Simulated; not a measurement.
# CdTe, r2SCAN: a self-consistent calculation at fixed positions

Program: an electronic-structure code (development build), plane waves with its own PAW datasets. The cell is strained, with displaced atoms. It was generated, and needn't be a real material.

## Input

Lengths are in Å, energies in eV and positions fractional. Keys for the starting density, mixing and convergence are left out.

```yaml
crystal:
  lattice:
    - [-0.034484, 3.202856, 3.174581]
    - [3.157945, -0.004571, 3.144667]
    - [3.172083, 3.187081, -0.018709]
  atoms:
    - { symbol: Cd, position: [0.091684, 0.018145, 0.951417] }
    - { symbol: Te, position: [0.276149, 0.238907, 0.175748] }
kpoints:
  mp_grid: { grid: [5, 5, 5], shift: [0.5, 0.0, 0.0] }
magnetization:
  spin_polarized: false
scf:
  occupations: { method: fermi_dirac }
  lower_state_search: "off"
hamiltonian:
  pseudopotentials: { kind: paw }
  xc: r2scan
basis:
  ecutwfc: 500
```

## Result

- Free energy: -15262.9806 eV per cell, -7631.4903 eV per atom (its zero depends on the PAW datasets)
- Energy extrapolated to zero smearing: -15262.9806 eV per cell
- Valence electrons: 36
- k-points at the start of the run: 63
- Spin: not polarised

Electrons near each atom are the smooth valence density's integral over a sphere (radii in Å: Cd 1.40, Te 1.40). The spheres may overlap, only waves up to 11 Å⁻¹ are summed, and the values aren't ionic charges.

| Atom | Electrons |
|---|---|
| Cd 1 | 18.94 |
| Te 2 | 14.38 |

Long-wave Fourier components of the smooth valence density, as its integral over the cell times exp(-iG·r), in electrons:

| h k l | d, Å | Re | Im |
|---|---|---|---|
| 1 0 0 | 3.706 | 10.9 | -19.2 |
| 0 0 1 | 3.682 | 19.4 | -5.32 |
| 0 1 0 | 3.660 | 15.7 | -12.7 |
| 1 1 1 | 3.653 | 9.91 | 4.60 |
| 1 0 1 | 3.197 | 3.99 | -6.72 |
| 0 1 1 | 3.182 | 5.19 | -2.42 |
| 1 1 0 | 3.169 | 0.91 | -7.94 |
| 1 0 -1 | 2.263 | 12.4 | -12.3 |
| 1 -1 0 | 2.263 | 16.3 | -6.38 |
| 2 1 1 | 2.255 | 12.8 | -7.31 |
| 1 1 2 | 2.248 | 15.1 | 4.24 |
| 0 1 -1 | 2.247 | 16.0 | -6.97 |
| 1 2 1 | 2.228 | 15.3 | -2.14 |
| 2 0 1 | 1.933 | 5.04 | -1.07 |

This state isn't known to be the ground state.
